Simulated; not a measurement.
# Ca2Te2, PBE: a self-consistent calculation at fixed positions

Program: an electronic-structure code (development build), plane waves with its own PAW datasets. The cell is strained, with displaced atoms. It was generated, and needn't be a real material.

## Input

Lengths are in Å, energies in eV and positions fractional. Keys for the starting density, mixing and convergence are left out.

```yaml
crystal:
  lattice:
    - [-3.297417, 0.048965, 3.313097]
    - [3.22459, 0.057381, 3.24027]
    - [0.008416, 6.237739, 0.106347]
  atoms:
    - { symbol: Ca, position: [0.999921, 0.012928, 0.987162] }
    - { symbol: Ca, position: [0.516149, 0.505144, 0.495165] }
    - { symbol: Te, position: [0.987091, 0.006601, 0.504915] }
    - { symbol: Te, position: [0.481461, 0.490756, 0.985274] }
kpoints:
  mp_grid: { grid: [4, 4, 3], shift: [0.0, 0.5, 0.5] }
magnetization:
  spin_polarized: false
scf:
  occupations: { method: fermi_dirac }
  lower_state_search: "off"
hamiltonian:
  pseudopotentials: { kind: paw }
  xc: pbe
basis:
  ecutwfc: 420
```

## Result

- Free energy: -17600.1363 eV per cell, -4400.0341 eV per atom (its zero depends on the PAW datasets)
- Energy extrapolated to zero smearing: -17600.1363 eV per cell
- Valence electrons: 52
- k-points at the start of the run: 24
- Spin: not polarised

Electrons near each atom are the smooth valence density's integral over a sphere (radii in Å: Ca 1.40, Te 1.40). The spheres may overlap, only waves up to 11 Å⁻¹ are summed, and the values aren't ionic charges.

| Atom | Electrons |
|---|---|
| Ca 1 | 8.38 |
| Ca 2 | 8.37 |
| Te 3 | 14.23 |
| Te 4 | 14.23 |

Long-wave Fourier components of the smooth valence density, as the integral over the cell of the density times exp(-iG·r), in electrons:

| h k l | d, Å | Re | Im |
|---|---|---|---|
| 0 0 1 | 6.235 | -0.08 | 2.16 |
| 1 0 0 | 4.673 | 0.08 | 0.31 |
| 0 1 0 | 4.570 | -0.01 | -1.62 |
| 1 0 1 | 3.779 | -9.20 | -2.87 |
| 0 1 1 | 3.732 | -9.16 | -0.89 |
| 1 0 -1 | 3.702 | -9.26 | -2.91 |
| 0 1 -1 | 3.642 | -9.21 | -0.96 |
| 1 1 0 | 3.275 | 32.0 | 0.89 |
| 1 -1 0 | 3.260 | 32.0 | 1.90 |
| 0 0 2 | 3.118 | 30.6 | 2.46 |
| 1 1 1 | 2.940 | -0.30 | 2.93 |
| 1 -1 -1 | 2.893 | 0.13 | -1.17 |
| 1 -1 1 | 2.885 | -0.13 | 1.63 |
| 1 1 -1 | 2.860 | -0.01 | 0.10 |

This state isn't known to be the ground state.
